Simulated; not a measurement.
# Os2LuSi2, r2SCAN: a self-consistent calculation at fixed positions

Program: an electronic-structure code (development build), plane waves with its own PAW datasets. The cell matches entry 1538244 of the Crystallography Open Database, at 0.999 times its volume per atom.

## Input

Lengths are in Å, energies in eV and positions fractional. Keys for the starting density, mixing and convergence are left out.

```yaml
crystal:
  lattice:
    - [0.0, 4.117833, 0.0]
    - [4.117833, 0.0, 0.0]
    - [2.058917, 2.058917, -4.784531]
  atoms:
    - { symbol: Os, position: [0.75, 0.25, 0.5] }
    - { symbol: Os, position: [0.25, 0.75, 0.5] }
    - { symbol: Lu, position: [0.0, 0.0, 0.0] }
    - { symbol: Si, position: [0.375, 0.375, 0.25] }
    - { symbol: Si, position: [0.625, 0.625, 0.75] }
kpoints:
  mp_grid: { grid: [5, 5, 4], shift: [0.0, 0.0, 0.0] }
magnetization:
  spin_polarized: false
scf:
  occupations: { method: methfessel_paxton, width: 0.0621 }
  lower_state_search: "off"
hamiltonian:
  pseudopotentials: { kind: paw }
  xc: r2scan
basis:
  ecutwfc: 500
```

## Result

- Free energy: -38820.8063 eV per cell, -7764.1613 eV per atom (its zero depends on the PAW datasets)
- Energy extrapolated to zero smearing: -38820.8062 eV per cell
- Valence electrons: 65
- k-points at the start of the run: 33
- Spin: not polarised

Electrons near each atom are the smooth valence density's integral over a sphere (radii in Å: Os 1.40, Lu 1.40, Si 1.40). The spheres may overlap, only waves up to 11 Å⁻¹ are summed, and the values aren't ionic charges.

| Atom | Electrons |
|---|---|
| Os 1 | 15.25 |
| Os 2 | 15.25 |
| Lu 3 | 22.81 |
| Si 4 | 4.23 |
| Si 5 | 4.23 |

Long-wave Fourier components of the smooth valence density, as its integral over the cell times exp(-iG·r), in electrons:

| h k l | d, Å | Re | Im |
|---|---|---|---|
| 0 0 1 | 4.785 | -4.47 | 0.00 |
| 0 1 0 | 3.783 | 16.7 | 0.00 |
| 1 0 0 | 3.783 | 16.7 | 0.00 |
| 0 1 1 | 3.783 | 16.7 | 0.00 |
| 1 0 1 | 3.783 | 16.7 | 0.00 |
| 1 -1 0 | 2.912 | 1.14 | 0.00 |
| 1 1 1 | 2.912 | 1.14 | 0.00 |
| 0 1 2 | 2.522 | 16.1 | 0.00 |
| 0 1 -1 | 2.522 | 16.1 | 0.00 |
| 1 0 2 | 2.522 | 16.1 | 0.00 |
| 1 0 -1 | 2.522 | 16.1 | 0.00 |
| 1 1 0 | 2.487 | 29.7 | 0.00 |
| 1 1 2 | 2.487 | 29.7 | 0.00 |
| 1 -1 1 | 2.487 | 29.7 | 0.00 |

This state isn't known to be the ground state.
